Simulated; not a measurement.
# O8Mo2Cu2, a composed functional: a self-consistent calculation at fixed positions

Program: an electronic-structure code (development build), plane waves with its own PAW datasets. The cell is a slab in vacuum. It was generated, and needn't be a real material.

## Input

Lengths are in Å, energies in eV and positions fractional. Keys for the starting density, mixing and convergence are left out.

```yaml
crystal:
  lattice:
    - [4.592635, 0.0, 0.0]
    - [-0.519185, 4.948544, 0.0]
    - [0.0, 0.0, 21.59100866]
  atoms:
    - { symbol: O, position: [0.642581, 0.643707, 0.60016124] }
    - { symbol: O, position: [0.195965, 0.437572, 0.40103206] }
    - { symbol: Mo, position: [0.908757, 0.291589, 0.58791908] }
    - { symbol: Mo, position: [0.939934, 0.757765, 0.41332481] }
    - { symbol: O, position: [0.074486, 0.993026, 0.60631761] }
    - { symbol: O, position: [0.766789, 0.054412, 0.3936824] }
    - { symbol: Cu, position: [0.426493, 0.25842, 0.46386642] }
    - { symbol: Cu, position: [0.393889, 0.775235, 0.53774714] }
    - { symbol: O, position: [0.16033, 0.471839, 0.53966792] }
    - { symbol: O, position: [0.686853, 0.578331, 0.4641443] }
    - { symbol: O, position: [0.640685, 0.122883, 0.53122485] }
    - { symbol: O, position: [0.199284, 0.924016, 0.46664643] }
kpoints:
  mp_grid: { grid: [4, 4, 1], shift: [0.5, 0.5, 0.0] }
magnetization:
  spin_polarized: false
scf:
  occupations: { method: fermi_dirac }
  lower_state_search: "off"
hamiltonian:
  pseudopotentials: { kind: paw }
  xc: { exchange: { pbe: 0.39, rpbe: 0.61 }, correlation: pbe }
efield:
  axis: 3
  dipole_correction: true
  amplitude: -0.098
basis:
  ecutwfc: 420
```

## Result

- Free energy: -27717.2394 eV per cell, -2309.7699 eV per atom (its zero depends on the PAW datasets)
- Energy extrapolated to zero smearing: -27717.1371 eV per cell
- Valence electrons: 114
- k-points at the start of the run: 8
- Spin: not polarised

Electrons near each atom are the smooth valence density's integral over a sphere (radii in Å: O 0.95, Mo 1.40, Cu 1.40). The spheres may overlap, only waves up to 11 Å⁻¹ are summed, and the values aren't ionic charges.

| Atom | Electrons |
|---|---|
| O 1 | 5.48 |
| O 2 | 5.52 |
| Mo 3 | 13.62 |
| Mo 4 | 13.72 |
| O 5 | 5.62 |
| O 6 | 5.61 |
| Cu 7 | 19.17 |
| Cu 8 | 19.34 |
| O 9 | 5.84 |
| O 10 | 5.75 |
| O 11 | 5.71 |
| O 12 | 5.79 |

Long-wave Fourier components of the smooth valence density, as its integral over the cell times exp(-iG·r), in electrons:

| h k l | d, Å | Re | Im |
|---|---|---|---|
| 0 0 1 | 21.591 | -103 | 0.38 |
| 0 0 2 | 10.796 | 72.7 | -0.57 |
| 0 0 3 | 7.197 | -35.4 | 0.47 |
| 0 0 4 | 5.398 | 2.84 | -0.17 |
| 0 1 0 | 4.949 | 0.29 | 1.09 |
| 0 1 1 | 4.824 | -0.12 | -1.11 |
| 0 1 -1 | 4.824 | 0.15 | -0.75 |
| 1 0 0 | 4.568 | -7.02 | -6.81 |
| 0 1 2 | 4.498 | 0.53 | 0.76 |
| 0 1 -2 | 4.498 | -1.82 | 0.23 |
| 1 0 1 | 4.469 | 9.22 | 7.70 |
| 1 0 -1 | 4.469 | 10.2 | 8.52 |
| 0 0 5 | 4.318 | 16.7 | -0.20 |
| 1 0 2 | 4.207 | -15.7 | -10.6 |

This state isn't known to be the ground state.
